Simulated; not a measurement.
# ScRh3Ge, PBE: a self-consistent calculation at fixed positions

Program: an electronic-structure code (development build), plane waves with its own PAW datasets. The cell is a known structure type with other elements put in, at an estimated volume. It was generated, and needn't be a real material.

## Input

Lengths are in Å, energies in eV and positions fractional. Keys for the starting density, mixing and convergence are left out.

```yaml
crystal:
  lattice:
    - [4.330078, 0.0, 0.0]
    - [0.0, 4.330078, 0.0]
    - [0.0, 0.0, 4.330078]
  atoms:
    - { symbol: Sc, position: [0.0, 0.0, 0.0] }
    - { symbol: Rh, position: [0.0, 0.5, 0.5] }
    - { symbol: Rh, position: [0.5, 0.0, 0.5] }
    - { symbol: Rh, position: [0.5, 0.5, 0.0] }
    - { symbol: Ge, position: [0.5, 0.5, 0.5] }
kpoints:
  mp_grid: { grid: [4, 4, 4], shift: [0.5, 0.5, 0.5] }
magnetization:
  spin_polarized: false
scf:
  occupations: { method: fermi_dirac }
  lower_state_search: "off"
hamiltonian:
  pseudopotentials: { kind: paw }
  xc: pbe
basis:
  ecutwfc: 420
```

## Result

- Free energy: -25639.4965 eV per cell, -5127.8993 eV per atom (its zero depends on the PAW datasets)
- Energy extrapolated to zero smearing: -25639.4892 eV per cell
- Valence electrons: 76
- k-points at the start of the run: 4
- Spin: not polarised

Electrons near each atom are the smooth valence density's integral over a sphere (radii in Å: Sc 1.40, Rh 1.40, Ge 1.40). The spheres may overlap, only waves up to 11 Å⁻¹ are summed, and the values aren't ionic charges.

| Atom | Electrons |
|---|---|
| Sc 1 | 9.35 |
| Rh 2 | 16.66 |
| Rh 3 | 16.66 |
| Rh 4 | 16.66 |
| Ge 5 | 15.20 |

Long-wave Fourier components of the smooth valence density, as its integral over the cell times exp(-iG·r), in electrons:

| h k l | d, Å | Re | Im |
|---|---|---|---|
| 0 0 1 | 4.330 | -16.9 | 0.00 |
| 0 1 0 | 4.330 | -16.9 | 0.00 |
| 1 0 0 | 4.330 | -16.9 | 0.00 |
| 0 1 1 | 3.062 | 5.15 | 0.00 |
| 0 1 -1 | 3.062 | 5.15 | 0.00 |
| 1 0 1 | 3.062 | 5.15 | 0.00 |
| 1 0 -1 | 3.062 | 5.15 | 0.00 |
| 1 1 0 | 3.062 | 5.15 | 0.00 |
| 1 -1 0 | 3.062 | 5.15 | 0.00 |
| 1 1 1 | 2.500 | 23.5 | 0.00 |
| 1 1 -1 | 2.500 | 23.5 | 0.00 |
| 1 -1 1 | 2.500 | 23.5 | 0.00 |
| 1 -1 -1 | 2.500 | 23.5 | 0.00 |
| 0 0 2 | 2.165 | 34.8 | 0.00 |

This state isn't known to be the ground state.
